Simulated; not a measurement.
# TiS2Li, PBEsol with spin-orbit coupling: a self-consistent calculation at fixed positions

Program: an electronic-structure code (development build), plane waves with its own PAW datasets. The cell is strained, with displaced atoms. It was generated, and needn't be a real material.

## Input

Lengths are in Å, energies in eV and positions fractional. Keys for the starting density, mixing and convergence are left out.

```yaml
crystal:
  lattice:
    - [1.727458, 2.833137, 0.054362]
    - [-1.647493, 2.786969, -0.038853]
    - [0.166754, 0.016018, 6.366526]
  atoms:
    - { symbol: Ti, position: [0.094085, 0.937025, 0.989322], spin: 1, spin_axis: [0.02618, 0.00252, 0.99965] }
    - { symbol: S, position: [0.377671, 0.340269, 0.230166] }
    - { symbol: S, position: [0.646227, 0.719387, 0.73018] }
    - { symbol: Li, position: [0.883566, 0.084255, 0.504052] }
kpoints:
  mp_grid: { grid: [6, 6, 3], shift: [0.5, 0.0, 0.0] }
magnetization:
  noncollinear: true
  spin_orbit: true
scf:
  occupations: { method: fermi_dirac }
hamiltonian:
  pseudopotentials: { kind: paw_fr }
  xc: pbesol
basis:
  ecutwfc: 420
```

## Result

- Free energy: -4452.1133 eV per cell, -1113.0283 eV per atom (its zero depends on the PAW datasets)
- Energy extrapolated to zero smearing: -4452.0757 eV per cell
- Valence electrons: 27
- k-points at the start of the run: 108
- Spin: spinor wavefunctions, with every site's spin moment under 0.01 μB

Electrons near each atom are the smooth valence density's integral over a sphere (radii in Å: Ti 1.40, S 1.32, Li 1.40). The spheres may overlap, only waves up to 11 Å⁻¹ are summed, and the values aren't ionic charges.

| Atom | Electrons |
|---|---|
| Ti 1 | 11.14 |
| S 2 | 5.46 |
| S 3 | 5.49 |
| Li 4 | 3.19 |

Long-wave Fourier components of the smooth valence density, as its integral over the cell times exp(-iG·r), in electrons:

| h k l | d, Å | Re | Im |
|---|---|---|---|
| 0 0 1 | 6.359 | 7.88 | 0.77 |
| 0 0 2 | 3.180 | 3.74 | -0.57 |
| 1 0 0 | 2.926 | 3.90 | -2.49 |
| 0 1 0 | 2.856 | 6.26 | 2.14 |
| 1 1 0 | 2.809 | 6.51 | -0.43 |
| 1 0 1 | 2.709 | 1.18 | -4.73 |
| 0 1 -1 | 2.648 | 8.34 | 1.81 |
| 1 0 -1 | 2.610 | 6.75 | -5.78 |
| 1 1 1 | 2.574 | 8.02 | -1.61 |
| 1 1 -1 | 2.566 | 1.29 | -0.75 |
| 0 1 1 | 2.564 | 0.68 | 4.01 |
| 1 0 2 | 2.208 | 7.65 | -1.17 |
| 0 1 -2 | 2.172 | 7.30 | 0.24 |
| 0 0 3 | 2.120 | 3.40 | 1.09 |

This state isn't known to be the ground state.
